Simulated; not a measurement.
# Ge4Ca2Be4, r2SCAN: a self-consistent calculation at fixed positions

Program: an electronic-structure code (development build), plane waves with its own PAW datasets. The cell is strained, with displaced atoms. It was generated, and needn't be a real material.

## Input

Lengths are in Å, energies in eV and positions fractional. Keys for the starting density, mixing and convergence are left out.

```yaml
crystal:
  lattice:
    - [4.042719, -0.007809, -0.088044]
    - [-0.007809, 4.08095, -0.103194]
    - [-0.217262, -0.254647, 10.268647]
  atoms:
    - { symbol: Ge, position: [0.284513, 0.244707, 0.357628] }
    - { symbol: Ge, position: [0.812609, 0.744237, 0.634941] }
    - { symbol: Ca, position: [0.197417, 0.264293, 0.740847] }
    - { symbol: Ca, position: [0.75867, 0.73118, 0.255226] }
    - { symbol: Be, position: [0.251851, 0.273786, 0.084224] }
    - { symbol: Be, position: [0.729563, 0.770445, 0.910544] }
    - { symbol: Ge, position: [0.728503, 0.271541, 0.997785] }
    - { symbol: Ge, position: [0.277752, 0.680698, 0.986358] }
    - { symbol: Be, position: [0.759873, 0.287726, 0.489219] }
    - { symbol: Be, position: [0.245556, 0.702332, 0.492167] }
kpoints:
  mp_grid: { grid: [5, 5, 2], shift: [0.0, 0.0, 0.5] }
magnetization:
  spin_polarized: false
scf:
  occupations: { method: gaussian, width: 0.027 }
  lower_state_search: "off"
hamiltonian:
  pseudopotentials: { kind: paw }
  xc: r2scan
basis:
  ecutwfc: 500
```

## Result

- Free energy: -21228.2940 eV per cell, -2122.8294 eV per atom (its zero depends on the PAW datasets)
- Energy extrapolated to zero smearing: -21228.2929 eV per cell
- Valence electrons: 84
- k-points at the start of the run: 25
- Spin: not polarised

Electrons near each atom are the smooth valence density's integral over a sphere (radii in Å: Ge 1.40, Ca 1.40, Be 1.31). The spheres may overlap, only waves up to 11 Å⁻¹ are summed, and the values aren't ionic charges.

| Atom | Electrons |
|---|---|
| Ge 1 | 13.10 |
| Ge 2 | 13.07 |
| Ca 3 | 8.48 |
| Ca 4 | 8.44 |
| Be 5 | 2.30 |
| Be 6 | 2.23 |
| Ge 7 | 13.36 |
| Ge 8 | 13.43 |
| Be 9 | 1.76 |
| Be 10 | 1.74 |

Long-wave Fourier components of the smooth valence density, as its integral over the cell times exp(-iG·r), in electrons:

| h k l | d, Å | Re | Im |
|---|---|---|---|
| 0 0 1 | 10.252 | 8.15 | 0.77 |
| 0 0 2 | 5.126 | 8.10 | 2.16 |
| 0 1 0 | 4.077 | -8.34 | -1.00 |
| 1 0 0 | 4.040 | 1.03 | -0.20 |
| 0 1 -1 | 3.856 | -0.21 | -0.56 |
| 1 0 -1 | 3.815 | -1.75 | -6.41 |
| 0 1 1 | 3.725 | -10.8 | -1.80 |
| 1 0 1 | 3.705 | -8.27 | 6.71 |
| 0 0 3 | 3.417 | 38.6 | 4.14 |
| 0 1 -2 | 3.272 | -21.3 | -0.23 |
| 1 0 -2 | 3.241 | -23.5 | 7.46 |
| 0 1 2 | 3.116 | 11.5 | -0.01 |
| 1 0 2 | 3.108 | 12.5 | -5.70 |
| 1 -1 0 | 2.878 | 11.0 | -1.81 |

This state isn't known to be the ground state.
